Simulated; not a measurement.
# Pd8Ta4, r2SCAN: a self-consistent calculation at fixed positions

Program: an electronic-structure code (development build), plane waves with its own PAW datasets. The cell is disordered. It was generated, and needn't be a real material.

## Input

Lengths are in Å, energies in eV and positions fractional. Keys for the starting density, mixing and convergence are left out.

```yaml
crystal:
  lattice:
    - [5.741431, 0.251869, -0.035789]
    - [0.13017, 5.961928, -0.399885]
    - [1.297431, -0.56233, 5.975411]
  atoms:
    - { symbol: Pd, position: [0.635975, 0.014545, 0.672464] }
    - { symbol: Pd, position: [0.565817, 0.669171, 0.837384] }
    - { symbol: Pd, position: [0.141476, 0.721552, 0.012444] }
    - { symbol: Pd, position: [0.210339, 0.028908, 0.799191] }
    - { symbol: Pd, position: [0.949716, 0.090475, 0.379463] }
    - { symbol: Pd, position: [0.033134, 0.345785, 0.084299] }
    - { symbol: Pd, position: [0.975539, 0.730485, 0.667224] }
    - { symbol: Pd, position: [0.603825, 0.360743, 0.520379] }
    - { symbol: Ta, position: [0.381382, 0.016152, 0.368766] }
    - { symbol: Ta, position: [0.771691, 0.013359, 0.031674] }
    - { symbol: Ta, position: [0.309535, 0.548247, 0.321251] }
    - { symbol: Ta, position: [0.764636, 0.693891, 0.323367] }
kpoints:
  mp_grid: { grid: [3, 3, 3], shift: [0.5, 0.5, 0.0] }
magnetization:
  spin_polarized: false
scf:
  occupations: { method: gaussian, width: 0.0325 }
  lower_state_search: "off"
hamiltonian:
  pseudopotentials: { kind: paw }
  xc: r2scan
basis:
  ecutwfc: 500
```

## Result

- Free energy: -95655.9657 eV per cell, -7971.3305 eV per atom (its zero depends on the PAW datasets)
- Energy extrapolated to zero smearing: -95655.9635 eV per cell
- Valence electrons: 196
- k-points at the start of the run: 14
- Spin: not polarised

Electrons near each atom are the smooth valence density's integral over a sphere (radii in Å: Pd 1.40, Ta 1.40). The spheres may overlap, only waves up to 11 Å⁻¹ are summed, and the values aren't ionic charges.

| Atom | Electrons |
|---|---|
| Pd 1 | 18.14 |
| Pd 2 | 17.63 |
| Pd 3 | 17.90 |
| Pd 4 | 17.82 |
| Pd 5 | 17.87 |
| Pd 6 | 17.77 |
| Pd 7 | 17.85 |
| Pd 8 | 17.81 |
| Ta 9 | 11.40 |
| Ta 10 | 11.50 |
| Ta 11 | 11.20 |
| Ta 12 | 11.46 |

Long-wave Fourier components of the smooth valence density, as the integral over the cell of the density times exp(-iG·r), in electrons:

| h k l | d, Å | Re | Im |
|---|---|---|---|
| 0 0 1 | 5.929 | -6.10 | 9.38 |
| 0 1 0 | 5.878 | 20.6 | 18.4 |
| 1 0 0 | 5.602 | 13.3 | 8.29 |
| 1 0 1 | 4.592 | 15.7 | -36.7 |
| 0 1 -1 | 4.579 | 12.7 | -0.99 |
| 1 1 0 | 4.273 | 8.45 | 5.36 |
| 1 -1 0 | 3.867 | 2.26 | 1.46 |
| 0 1 1 | 3.861 | -24.8 | 28.8 |
| 1 -1 1 | 3.708 | 13.4 | 23.7 |
| 1 0 -1 | 3.696 | 24.4 | -4.73 |
| 1 1 1 | 3.535 | -9.61 | -15.8 |
| 1 1 -1 | 3.402 | -6.73 | -6.98 |
| 0 0 2 | 2.964 | -0.92 | 8.31 |
| 0 2 0 | 2.939 | 5.61 | -20.9 |

This state isn't known to be the ground state.
